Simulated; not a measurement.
# In4Li3Hf2SiGa, PBE: a self-consistent calculation at fixed positions

Program: an electronic-structure code (development build), plane waves with its own PAW datasets. The cell is a stack of two films. It was generated, and needn't be a real material.

## Input

Lengths are in Å, energies in eV and positions fractional. Keys for the starting density, mixing and convergence are left out.

```yaml
crystal:
  lattice:
    - [4.441911, 0.0193, 0.01535]
    - [2.237669, 3.869928, 0.084485]
    - [0.041204, 0.238073, 11.459896]
  atoms:
    - { symbol: In, position: [0.005423, 0.343864, 0.141156] }
    - { symbol: In, position: [0.3262, 0.655712, 0.454083] }
    - { symbol: In, position: [0.628234, 0.006956, 0.303439] }
    - { symbol: In, position: [0.934074, 0.351391, 0.638114] }
    - { symbol: Li, position: [0.643255, 0.995578, 0.051942] }
    - { symbol: Li, position: [0.955001, 0.388738, 0.391452] }
    - { symbol: Hf, position: [0.308736, 0.650159, 0.214898] }
    - { symbol: Hf, position: [0.65087, 0.99252, 0.559353] }
    - { symbol: Si, position: [0.625273, 0.307141, 0.936767] }
    - { symbol: Li, position: [0.948381, 0.694807, 0.800254] }
    - { symbol: Ga, position: [0.303738, 0.977474, 0.850705] }
kpoints:
  mp_grid: { grid: [5, 5, 2], shift: [0.0, 0.5, 0.5] }
magnetization:
  spin_polarized: false
scf:
  occupations: { method: fermi_dirac }
  lower_state_search: "off"
hamiltonian:
  pseudopotentials: { kind: paw }
  xc: pbe
basis:
  ecutwfc: 420
```

## Result

- Free energy: -58861.9829 eV per cell, -5351.0894 eV per atom (its zero depends on the PAW datasets)
- Energy extrapolated to zero smearing: -58861.9126 eV per cell
- Valence electrons: 130
- k-points at the start of the run: 25
- Spin: not polarised

Electrons near each atom are the smooth valence density's integral over a sphere (radii in Å: In 1.40, Li 1.40, Hf 1.40, Si 1.40, Ga 1.40). The spheres may overlap, only waves up to 11 Å⁻¹ are summed, and the values aren't ionic charges.

| Atom | Electrons |
|---|---|
| In 1 | 11.87 |
| In 2 | 11.86 |
| In 3 | 11.88 |
| In 4 | 11.82 |
| Li 5 | 3.46 |
| Li 6 | 3.22 |
| Hf 7 | 24.34 |
| Hf 8 | 24.19 |
| Si 9 | 3.16 |
| Li 10 | 2.90 |
| Ga 11 | 11.91 |

Long-wave Fourier components of the smooth valence density, as its integral over the cell times exp(-iG·r), in electrons:

| h k l | d, Å | Re | Im |
|---|---|---|---|
| 0 0 1 | 11.453 | -21.9 | -19.2 |
| 0 0 2 | 5.726 | -8.27 | -18.7 |
| 1 1 0 | 3.864 | -1.57 | 4.70 |
| 0 1 0 | 3.858 | 10.9 | 9.79 |
| 1 0 0 | 3.835 | -13.8 | -5.93 |
| 0 0 3 | 3.818 | -27.8 | 32.0 |
| 0 1 1 | 3.702 | 3.19 | 15.3 |
| 1 1 1 | 3.690 | 18.9 | -35.4 |
| 1 0 -1 | 3.653 | 25.3 | -25.8 |
| 1 1 -1 | 3.632 | -5.98 | 1.36 |
| 1 0 1 | 3.621 | -5.24 | -12.1 |
| 0 1 -1 | 3.612 | -23.2 | -21.8 |
| 0 1 2 | 3.261 | 3.67 | 2.07 |
| 1 1 2 | 3.242 | -7.64 | 13.4 |

This state isn't known to be the ground state.
